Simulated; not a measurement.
# Na2N4P2, r2SCAN: a self-consistent calculation at fixed positions

Program: an electronic-structure code (development build), plane waves with its own PAW datasets. The cell is disordered. It was generated, and needn't be a real material.

## Input

Lengths are in Å, energies in eV and positions fractional. Keys for the starting density, mixing and convergence are left out.

```yaml
crystal:
  lattice:
    - [4.978473, -0.627189, -0.217624]
    - [-0.137461, 4.095134, 0.383547]
    - [-0.591195, -0.067764, 4.491257]
  atoms:
    - { symbol: Na, position: [0.190166, 0.223241, 0.674897] }
    - { symbol: Na, position: [0.71344, 0.507726, 0.508916] }
    - { symbol: "N", position: [0.610293, 0.197009, 0.955409] }
    - { symbol: "N", position: [0.830557, 0.074224, 0.27135] }
    - { symbol: "N", position: [0.125948, 0.755704, 0.978787] }
    - { symbol: "N", position: [0.938927, 0.381683, 0.013366] }
    - { symbol: P, position: [0.60042, 0.722327, 0.973476] }
    - { symbol: P, position: [0.378463, 0.901723, 0.329771] }
kpoints:
  mp_grid: { grid: [4, 5, 4], shift: [0.0, 0.5, 0.5] }
magnetization:
  spin_polarized: false
scf:
  occupations: { method: cold, width: 0.0286 }
  lower_state_search: "off"
hamiltonian:
  pseudopotentials: { kind: paw }
  xc: r2scan
basis:
  ecutwfc: 500
```

## Result

- Free energy: -6023.6080 eV per cell, -752.9510 eV per atom (its zero depends on the PAW datasets)
- Energy extrapolated to zero smearing: -6023.6080 eV per cell
- Valence electrons: 48
- k-points at the start of the run: 40
- Spin: not polarised

Electrons near each atom are the smooth valence density's integral over a sphere (radii in Å: Na 1.40, N 1.02, P 1.39). The spheres may overlap, only waves up to 11 Å⁻¹ are summed, and the values aren't ionic charges.

| Atom | Electrons |
|---|---|
| Na 1 | 8.63 |
| Na 2 | 8.72 |
| N 3 | 4.85 |
| N 4 | 4.69 |
| N 5 | 4.70 |
| N 6 | 4.77 |
| P 7 | 4.80 |
| P 8 | 4.68 |

Long-wave Fourier components of the smooth valence density, as the integral over the cell of the density times exp(-iG·r), in electrons:

| h k l | d, Å | Re | Im |
|---|---|---|---|
| 1 0 0 | 4.893 | 1.72 | 4.88 |
| 0 0 1 | 4.457 | 2.08 | 2.33 |
| 0 1 0 | 4.055 | -2.22 | -6.80 |
| 1 0 -1 | 3.593 | -4.34 | -2.21 |
| 1 -1 0 | 3.382 | -0.37 | -3.74 |
| 0 1 1 | 3.087 | 8.73 | -0.97 |
| 1 0 1 | 3.061 | 9.18 | -0.87 |
| 1 -1 -1 | 2.924 | -13.3 | -2.78 |
| 0 1 -1 | 2.919 | -1.61 | 4.97 |
| 1 1 0 | 2.915 | -0.54 | -8.85 |
| 1 -1 1 | 2.511 | -7.36 | 8.72 |
| 1 1 -1 | 2.503 | -0.46 | 14.7 |
| 2 0 0 | 2.446 | -8.37 | -7.96 |
| 1 1 1 | 2.380 | 5.11 | 2.67 |

This state isn't known to be the ground state.
